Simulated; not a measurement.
# Er2Cl6, r2SCAN: a self-consistent calculation at fixed positions

Program: an electronic-structure code (development build), plane waves with its own PAW datasets. The cell is strained, with displaced atoms. It was generated, and needn't be a real material.

## Input

Lengths are in Å, energies in eV and positions fractional. Keys for the starting density, mixing and convergence are left out.

```yaml
crystal:
  lattice:
    - [3.389035, 5.872173, -0.043281]
    - [3.364135, -5.857749, 0.036414]
    - [2.238228, 0.044833, -5.842505]
  atoms:
    - { symbol: Er, position: [0.133078, 0.805019, 0.005503] }
    - { symbol: Er, position: [0.844068, 0.182709, 0.964845] }
    - { symbol: Cl, position: [0.223545, 0.186843, 0.741347] }
    - { symbol: Cl, position: [0.816988, 0.815434, 0.263549] }
    - { symbol: Cl, position: [0.460881, 0.120917, 0.269749] }
    - { symbol: Cl, position: [0.953527, 0.576444, 0.734273] }
    - { symbol: Cl, position: [0.541105, 0.905525, 0.785806] }
    - { symbol: Cl, position: [0.043726, 0.399559, 0.275643] }
kpoints:
  mp_grid: { grid: [3, 3, 3], shift: [0.0, 0.5, 0.5] }
magnetization:
  spin_polarized: false
scf:
  occupations: { method: fermi_dirac }
  lower_state_search: standard
hamiltonian:
  pseudopotentials: { kind: paw }
  xc: r2scan
basis:
  ecutwfc: 500
```

## Result

- Free energy: -30712.3169 eV per cell, -3839.0396 eV per atom (its zero depends on the PAW datasets)
- Energy extrapolated to zero smearing: -30711.9277 eV per cell
- Valence electrons: 86
- k-points at the start of the run: 14
- Spin: not polarised

Electrons near each atom are the smooth valence density's integral over a sphere (radii in Å: Er 1.40, Cl 1.28). The spheres may overlap, only waves up to 11 Å⁻¹ are summed, and the values aren't ionic charges.

| Atom | Electrons |
|---|---|
| Er 1 | 19.96 |
| Er 2 | 19.87 |
| Cl 3 | 6.26 |
| Cl 4 | 6.27 |
| Cl 5 | 6.17 |
| Cl 6 | 6.32 |
| Cl 7 | 6.29 |
| Cl 8 | 6.22 |

Long-wave Fourier components of the smooth valence density, as its integral over the cell times exp(-iG·r), in electrons:

| h k l | d, Å | Re | Im |
|---|---|---|---|
| 1 -1 0 | 5.864 | -22.2 | -2.08 |
| 0 0 1 | 5.840 | 35.8 | 3.32 |
| 0 1 0 | 5.555 | 17.8 | -1.03 |
| 1 0 0 | 5.551 | 26.1 | 1.36 |
| 1 0 1 | 4.886 | 20.7 | 2.25 |
| 0 1 1 | 4.843 | 16.4 | 3.53 |
| 1 -1 1 | 4.167 | -20.1 | -2.67 |
| 1 -1 -1 | 4.110 | -13.9 | 3.04 |
| 0 1 -1 | 3.518 | 11.0 | 0.54 |
| 1 0 -1 | 3.499 | 17.2 | 0.75 |
| 1 -2 0 | 3.324 | -24.7 | -0.48 |
| 2 -1 0 | 3.321 | -29.1 | -3.21 |
| 1 1 1 | 3.315 | 36.8 | 4.49 |
| 2 -1 1 | 3.173 | -7.99 | -9.24 |

This state isn't known to be the ground state.
